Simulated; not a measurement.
# YSi2Pt2, r2SCAN: a self-consistent calculation at fixed positions

Program: an electronic-structure code (development build), plane waves with its own PAW datasets. The cell matches entry 1538208 of the Crystallography Open Database, at 1.021 times its volume per atom.

## Input

Lengths are in Å, energies in eV and positions fractional. Keys for the starting density, mixing and convergence are left out.

```yaml
crystal:
  lattice:
    - [0.0, 4.188982, 0.0]
    - [4.188982, 0.0, 0.0]
    - [2.094491, 2.094491, -4.940212]
  atoms:
    - { symbol: "Y", position: [0.0, 0.0, 0.0] }
    - { symbol: Si, position: [0.375, 0.375, 0.25] }
    - { symbol: Si, position: [0.625, 0.625, 0.75] }
    - { symbol: Pt, position: [0.75, 0.25, 0.5] }
    - { symbol: Pt, position: [0.25, 0.75, 0.5] }
kpoints:
  mp_grid: { grid: [5, 5, 4], shift: [0.5, 0.5, 0.0] }
magnetization:
  spin_polarized: false
scf:
  occupations: { method: fermi_dirac }
  lower_state_search: "off"
hamiltonian:
  pseudopotentials: { kind: paw }
  xc: r2scan
basis:
  ecutwfc: 500
```

## Result

- Free energy: -30216.9216 eV per cell, -6043.3843 eV per atom (its zero depends on the PAW datasets)
- Energy extrapolated to zero smearing: -30216.8725 eV per cell
- Valence electrons: 55
- k-points at the start of the run: 33
- Spin: not polarised

Electrons near each atom are the smooth valence density's integral over a sphere (radii in Å: Y 1.40, Si 1.40, Pt 1.40). The spheres may overlap, only waves up to 11 Å⁻¹ are summed, and the values aren't ionic charges.

| Atom | Electrons |
|---|---|
| Y 1 | 8.78 |
| Si 2 | 3.83 |
| Si 3 | 3.83 |
| Pt 4 | 17.31 |
| Pt 5 | 17.31 |

Long-wave Fourier components of the smooth valence density, as the integral over the cell of the density times exp(-iG·r), in electrons:

| h k l | d, Å | Re | Im |
|---|---|---|---|
| 0 0 1 | 4.940 | -21.6 | 0.00 |
| 0 1 0 | 3.857 | 4.04 | 0.00 |
| 0 1 1 | 3.857 | 4.04 | 0.00 |
| 1 0 0 | 3.857 | 4.04 | 0.00 |
| 1 0 1 | 3.857 | 4.04 | 0.00 |
| 1 1 1 | 2.962 | -14.4 | 0.00 |
| 1 -1 0 | 2.962 | -14.5 | 0.00 |
| 0 1 2 | 2.589 | 5.16 | 0.00 |
| 0 1 -1 | 2.589 | 5.15 | 0.00 |
| 1 0 2 | 2.589 | 5.16 | 0.00 |
| 1 0 -1 | 2.589 | 5.15 | 0.00 |
| 1 1 0 | 2.540 | 22.4 | 0.00 |
| 1 1 2 | 2.540 | 22.4 | 0.00 |
| 1 -1 1 | 2.540 | 22.4 | 0.00 |

This state isn't known to be the ground state.
